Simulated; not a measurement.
# Ga2As, a composed functional: a self-consistent calculation at fixed positions

Program: an electronic-structure code (development build), plane waves with its own PAW datasets. The cell is a crystal's, with a point defect. It was generated, and needn't be a real material.

## Input

Lengths are in Å, energies in eV and positions fractional. Keys for the starting density, mixing and convergence are left out.

```yaml
crystal:
  lattice:
    - [-2.723175, 5.653077, 2.768536]
    - [2.773405, 0.027039, 2.764688]
    - [2.809652, 2.874381, -0.009208]
  atoms:
    - { symbol: Ga, position: [0.027082, 0.990776, 0.987994] }
    - { symbol: Ga, position: [0.508537, 0.518162, 0.00788] }
    - { symbol: As, position: [0.617662, 0.84698, 0.292305] }
kpoints:
  mp_grid: { grid: [3, 5, 6], shift: [0.5, 0.5, 0.5] }
magnetization:
  spin_polarized: false
scf:
  occupations: { method: fermi_dirac }
  lower_state_search: "off"
hamiltonian:
  pseudopotentials: { kind: paw }
  xc:
    exchange: { pbe: { weight: 1.0, kappa: 1.063, mu: 0.2311 } }
    correlation: pbe
basis:
  ecutwfc: 420
```

## Result

- Free energy: -12446.7749 eV per cell, -4148.9250 eV per atom (its zero depends on the PAW datasets)
- Energy extrapolated to zero smearing: -12446.7514 eV per cell
- Valence electrons: 41
- k-points at the start of the run: 45
- Spin: not polarised

Electrons near each atom are the smooth valence density's integral over a sphere (radii in Å: Ga 1.40, As 1.40). The spheres may overlap, only waves up to 11 Å⁻¹ are summed, and the values aren't ionic charges.

| Atom | Electrons |
|---|---|
| Ga 1 | 11.55 |
| Ga 2 | 12.06 |
| As 3 | 14.24 |

Long-wave Fourier components of the smooth valence density, as its integral over the cell times exp(-iG·r), in electrons:

| h k l | d, Å | Re | Im |
|---|---|---|---|
| 1 0 0 | 6.416 | -10.2 | 7.74 |
| 1 0 1 | 3.438 | 9.26 | 5.98 |
| 0 1 1 | 3.372 | 6.98 | -5.50 |
| 0 1 0 | 3.342 | 6.20 | 10.5 |
| 0 0 1 | 3.260 | 16.0 | -10.0 |
| 1 1 1 | 3.246 | 19.1 | 8.22 |
| 2 0 0 | 3.208 | 19.0 | -14.6 |
| 1 -1 0 | 3.205 | 19.8 | 8.86 |
| 2 0 1 | 2.843 | 7.57 | -2.02 |
| 1 -1 -1 | 2.779 | 7.41 | -2.96 |
| 1 1 0 | 2.770 | 7.83 | -4.55 |
| 2 1 1 | 2.578 | -6.26 | -5.85 |
| 1 0 -1 | 2.564 | -4.40 | -9.95 |
| 2 -1 0 | 2.550 | -7.49 | -8.98 |

This state isn't known to be the ground state.
